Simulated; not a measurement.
# AgY, r2SCAN: a self-consistent calculation at fixed positions

Program: an electronic-structure code (development build), plane waves with its own PAW datasets. The cell is a crystal's, with a point defect. It was generated, and needn't be a real material.

## Input

Lengths are in Å, energies in eV and positions fractional. Keys for the starting density, mixing and convergence are left out.

```yaml
crystal:
  lattice:
    - [-0.049308, 3.690326, -0.058551]
    - [3.893778, -0.049308, 0.160421]
    - [1.721826, 1.893655, -4.748608]
  atoms:
    - { symbol: Ag, position: [0.632151, 0.667216, 0.702972] }
    - { symbol: "Y", position: [0.969706, 0.973234, 0.963545] }
kpoints:
  mp_grid: { grid: [5, 5, 4], shift: [0.5, 0.0, 0.5] }
magnetization:
  spin_polarized: false
scf:
  occupations: { method: fermi_dirac }
  lower_state_search: "off"
hamiltonian:
  pseudopotentials: { kind: paw }
  xc: r2scan
basis:
  ecutwfc: 500
```

## Result

- Free energy: -11462.8438 eV per cell, -5731.4219 eV per atom (its zero depends on the PAW datasets)
- Energy extrapolated to zero smearing: -11462.8158 eV per cell
- Valence electrons: 30
- k-points at the start of the run: 50
- Spin: not polarised

Electrons near each atom are the smooth valence density's integral over a sphere (radii in Å: Ag 1.40, Y 1.40). The spheres may overlap, only waves up to 11 Å⁻¹ are summed, and the values aren't ionic charges.

| Atom | Electrons |
|---|---|
| Ag 1 | 18.13 |
| Y 2 | 8.76 |

Long-wave Fourier components of the smooth valence density, as the integral over the cell of the density times exp(-iG·r), in electrons:

| h k l | d, Å | Re | Im |
|---|---|---|---|
| 0 0 1 | 4.786 | 2.81 | 17.1 |
| 0 1 0 | 3.706 | -0.90 | 13.5 |
| 0 1 1 | 3.499 | -4.13 | -7.72 |
| 1 0 1 | 3.476 | -1.73 | -9.50 |
| 1 0 0 | 3.408 | -3.56 | 11.2 |
| 1 -1 0 | 2.707 | 15.9 | 2.68 |
| 1 1 1 | 2.643 | 15.1 | 2.27 |
| 0 1 -1 | 2.571 | 15.1 | 2.24 |
| 1 0 2 | 2.449 | 13.5 | -0.13 |
| 1 -1 1 | 2.440 | -1.20 | 10.1 |
| 0 0 2 | 2.393 | -5.02 | -3.74 |
| 1 0 -1 | 2.378 | 13.2 | 4.33 |
| 0 1 2 | 2.371 | 12.3 | -2.35 |
| 1 1 0 | 2.348 | 0.52 | -8.19 |

This state isn't known to be the ground state.
